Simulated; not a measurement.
# Mn2P2, a composed functional: a self-consistent calculation at fixed positions

Program: an electronic-structure code (development build), plane waves with its own PAW datasets. The cell is a known structure type with other elements put in, then strained and with its atoms displaced. It was generated, and needn't be a real material.

## Input

Lengths are in Å, energies in eV and positions fractional. Keys for the starting density, mixing and convergence are left out.

```yaml
crystal:
  lattice:
    - [3.593746, 0.002931, -0.046059]
    - [-1.794334, 3.240812, -0.031778]
    - [-0.074573, -0.102464, 5.930548]
  atoms:
    - { symbol: Mn, position: [0.050932, 0.053068, 0.002336], spin: 4.5 }
    - { symbol: Mn, position: [0.96441, 0.018439, 0.498735], spin: -4.5 }
    - { symbol: P, position: [0.351398, 0.713818, 0.267077] }
    - { symbol: P, position: [0.668553, 0.284966, 0.739089] }
kpoints:
  mp_grid: { grid: [6, 6, 3], shift: [0, 0, 0] }
magnetization:
  spin_polarized: true
scf:
  occupations: { method: cold, width: 0.2757 }
hamiltonian:
  pseudopotentials: { kind: paw }
  xc:
    exchange: pbe
    correlation: pbe
    exx: { coeff: 0.323, omega: 0.261 }
basis:
  ecutwfc: 420
```

## Result

- Free energy: -9309.8315 eV per cell, -2327.4579 eV per atom (its zero depends on the PAW datasets)
- Energy extrapolated to zero smearing: -9309.8283 eV per cell
- Valence electrons: 40
- k-points at the start of the run: 56
- Spin: collinear
- Total spin moment of the cell: about 8.0 μB

Electrons near each atom are the smooth valence density's integral over a sphere (radii in Å: Mn 1.40, P 1.39). The spheres may overlap, only waves up to 11 Å⁻¹ are summed, and the values aren't ionic charges. The spin moments are the program's own, from other spheres that don't overlap.

| Atom | Electrons | Spin moment, μB |
|---|---|---|
| Mn 1 | 14.05 | 4.21 |
| Mn 2 | 14.35 | 3.88 |
| P 3 | 4.60 | -0.24 |
| P 4 | 4.62 | -0.24 |

Long-wave Fourier components of the smooth valence density, as the integral over the cell of the density times exp(-iG·r), in electrons:

| h k l | d, Å | Re | Im |
|---|---|---|---|
| 0 0 1 | 5.926 | -0.70 | -0.29 |
| 0 1 0 | 3.241 | 20.0 | -4.79 |
| 1 0 0 | 3.144 | 18.2 | -0.83 |
| 1 -1 0 | 3.141 | 17.8 | 3.89 |
| 0 0 2 | 2.963 | 17.0 | 0.00 |
| 0 1 -1 | 2.885 | -3.57 | -2.00 |
| 1 0 -1 | 2.823 | 2.49 | -5.28 |
| 0 1 1 | 2.804 | 2.47 | -2.36 |
| 1 -1 -1 | 2.782 | -1.36 | -2.84 |
| 1 -1 1 | 2.769 | 2.79 | -3.59 |
| 1 0 1 | 2.734 | -2.47 | -5.27 |
| 0 1 -2 | 2.225 | 16.7 | -3.58 |
| 1 0 -2 | 2.199 | 16.4 | -0.62 |
| 1 -1 -2 | 2.162 | 16.5 | 2.87 |

This state isn't known to be the ground state.
